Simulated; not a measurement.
# Tb2O4, r2SCAN: a self-consistent calculation at fixed positions

Program: an electronic-structure code (development build), plane waves with its own PAW datasets. The cell is a known structure type with other elements put in, at an estimated volume. It was generated, and needn't be a real material.

## Input

Lengths are in Å, energies in eV and positions fractional. Keys for the starting density, mixing and convergence are left out.

```yaml
crystal:
  lattice:
    - [2.56405631, 2.56405631, 0.0]
    - [-2.56405631, 2.56405631, 0.0]
    - [0.0, 0.0, 5.12811262]
  atoms:
    - { symbol: Tb, position: [0.0, 0.0, 0.0], spin: 7.0 }
    - { symbol: Tb, position: [0.5, 0.5, 0.5], spin: -7.0 }
    - { symbol: O, position: [0.5, 0.0, 0.25] }
    - { symbol: O, position: [0.0, 0.5, 0.75] }
    - { symbol: O, position: [0.5, 0.0, 0.75] }
    - { symbol: O, position: [0.0, 0.5, 0.25] }
kpoints:
  mp_grid: { grid: [5, 5, 4], shift: [0.5, 0.5, 0.5] }
magnetization:
  spin_polarized: true
scf:
  occupations: { method: fermi_dirac, width: 0.0291 }
hamiltonian:
  pseudopotentials: { kind: paw }
  xc: r2scan
basis:
  ecutwfc: 500
```

## Result

- Free energy: -22197.7659 eV per cell, -3699.6276 eV per atom (its zero depends on the PAW datasets)
- Energy extrapolated to zero smearing: -22197.7659 eV per cell
- Valence electrons: 62
- k-points at the start of the run: 12
- Spin: collinear
- Total spin moment of the cell: about 0.0 μB

Electrons near each atom are the smooth valence density's integral over a sphere (radii in Å: Tb 1.40, O 0.95). The spheres may overlap, only waves up to 11 Å⁻¹ are summed, and the values aren't ionic charges. The spin moments are the program's own, from other spheres that don't overlap.

| Atom | Electrons | Spin moment, μB |
|---|---|---|
| Tb 1 | 17.01 | 6.42 |
| Tb 2 | 17.01 | -6.42 |
| O 3 | 5.81 | 0.00 |
| O 4 | 5.81 | 0.00 |
| O 5 | 5.81 | 0.00 |
| O 6 | 5.81 | 0.00 |

Long-wave Fourier components of the smooth valence density, as its integral over the cell times exp(-iG·r), in electrons:

| h k l | d, Å | Re | Im |
|---|---|---|---|
| 0 1 1 | 2.961 | 22.6 | 0.00 |
| 0 1 -1 | 2.961 | 22.6 | 0.00 |
| 1 0 1 | 2.961 | 22.6 | 0.00 |
| 1 0 -1 | 2.961 | 22.6 | 0.00 |
| 0 0 2 | 2.564 | 3.55 | 0.00 |
| 1 1 0 | 2.564 | 3.56 | 0.00 |
| 1 -1 0 | 2.564 | 3.56 | 0.00 |
| 0 2 0 | 1.813 | 23.4 | 0.00 |
| 1 1 2 | 1.813 | 23.4 | 0.00 |
| 1 1 -2 | 1.813 | 23.4 | 0.00 |
| 1 -1 2 | 1.813 | 23.4 | 0.00 |
| 1 -1 -2 | 1.813 | 23.4 | 0.00 |
| 2 0 0 | 1.813 | 23.4 | 0.00 |
| 0 1 3 | 1.546 | 9.53 | 0.00 |

This state isn't known to be the ground state. An open f shell has many self-consistent states, and a run often ends in a higher one.
